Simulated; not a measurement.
# Sr4Pd2F2O6, RPBE: a self-consistent calculation at fixed positions

Program: an electronic-structure code (development build), plane waves with its own PAW datasets. The cell is a known structure type with other elements put in, then strained and with its atoms displaced. It was generated, and needn't be a real material.

## Input

Lengths are in Å, energies in eV and positions fractional. Keys for the starting density, mixing and convergence are left out.

```yaml
crystal:
  lattice:
    - [3.813959, 0.124696, -0.154335]
    - [0.124696, 4.016349, -0.017432]
    - [-0.52589, -0.0594, 13.847946]
  atoms:
    - { symbol: Sr, position: [0.248665, 0.193434, 0.123633] }
    - { symbol: Sr, position: [0.782082, 0.767726, 0.8871] }
    - { symbol: Sr, position: [0.282839, 0.294437, 0.392815] }
    - { symbol: Sr, position: [0.789688, 0.728716, 0.600893] }
    - { symbol: Pd, position: [0.683312, 0.713596, 0.255891] }
    - { symbol: Pd, position: [0.217928, 0.216612, 0.731031] }
    - { symbol: F, position: [0.767614, 0.835452, 0.07523] }
    - { symbol: F, position: [0.261945, 0.161028, 0.934685] }
    - { symbol: O, position: [0.273574, 0.810526, 0.244018] }
    - { symbol: O, position: [0.798599, 0.249953, 0.233538] }
    - { symbol: O, position: [0.738188, 0.27337, 0.746742] }
    - { symbol: O, position: [0.276542, 0.701818, 0.740842] }
    - { symbol: O, position: [0.747193, 0.805772, 0.399083] }
    - { symbol: O, position: [0.285311, 0.214164, 0.580566] }
kpoints:
  mp_grid: { grid: [5, 5, 2], shift: [0.0, 0.0, 0.5] }
magnetization:
  spin_polarized: false
scf:
  occupations: { method: fermi_dirac }
  lower_state_search: "off"
hamiltonian:
  pseudopotentials: { kind: paw }
  xc: rpbe
basis:
  ecutwfc: 420
```

## Result

- Free energy: -33204.7829 eV per cell, -2371.7702 eV per atom (its zero depends on the PAW datasets)
- Energy extrapolated to zero smearing: -33204.6833 eV per cell
- Valence electrons: 126
- k-points at the start of the run: 25
- Spin: not polarised

Electrons near each atom are the smooth valence density's integral over a sphere (radii in Å: Sr 1.40, Pd 1.40, F 0.96, O 0.95). The spheres may overlap, only waves up to 11 Å⁻¹ are summed, and the values aren't ionic charges.

| Atom | Electrons |
|---|---|
| Sr 1 | 8.22 |
| Sr 2 | 8.00 |
| Sr 3 | 8.04 |
| Sr 4 | 8.04 |
| Pd 5 | 18.71 |
| Pd 6 | 17.90 |
| F 7 | 6.72 |
| F 8 | 6.70 |
| O 9 | 6.05 |
| O 10 | 5.70 |
| O 11 | 5.73 |
| O 12 | 5.67 |
| O 13 | 5.60 |
| O 14 | 5.57 |

Long-wave Fourier components of the smooth valence density, as its integral over the cell times exp(-iG·r), in electrons:

| h k l | d, Å | Re | Im |
|---|---|---|---|
| 0 0 1 | 13.815 | -1.02 | -1.86 |
| 0 0 2 | 6.908 | -36.1 | -5.11 |
| 0 0 3 | 4.605 | 7.08 | 1.63 |
| 0 1 0 | 4.010 | 9.29 | -0.29 |
| 0 1 -1 | 3.856 | -13.6 | 0.56 |
| 0 1 1 | 3.846 | 28.1 | 1.71 |
| 1 0 0 | 3.800 | -2.69 | -1.07 |
| 1 0 -1 | 3.739 | -18.8 | -5.66 |
| 1 0 1 | 3.593 | 22.5 | 8.88 |
| 0 1 -2 | 3.475 | 10.5 | 2.11 |
| 0 1 2 | 3.461 | 0.22 | -2.56 |
| 0 0 4 | 3.454 | 14.2 | 7.42 |
| 1 0 -2 | 3.445 | 6.61 | 2.58 |
| 1 0 2 | 3.225 | -0.73 | -2.33 |

This state isn't known to be the ground state.
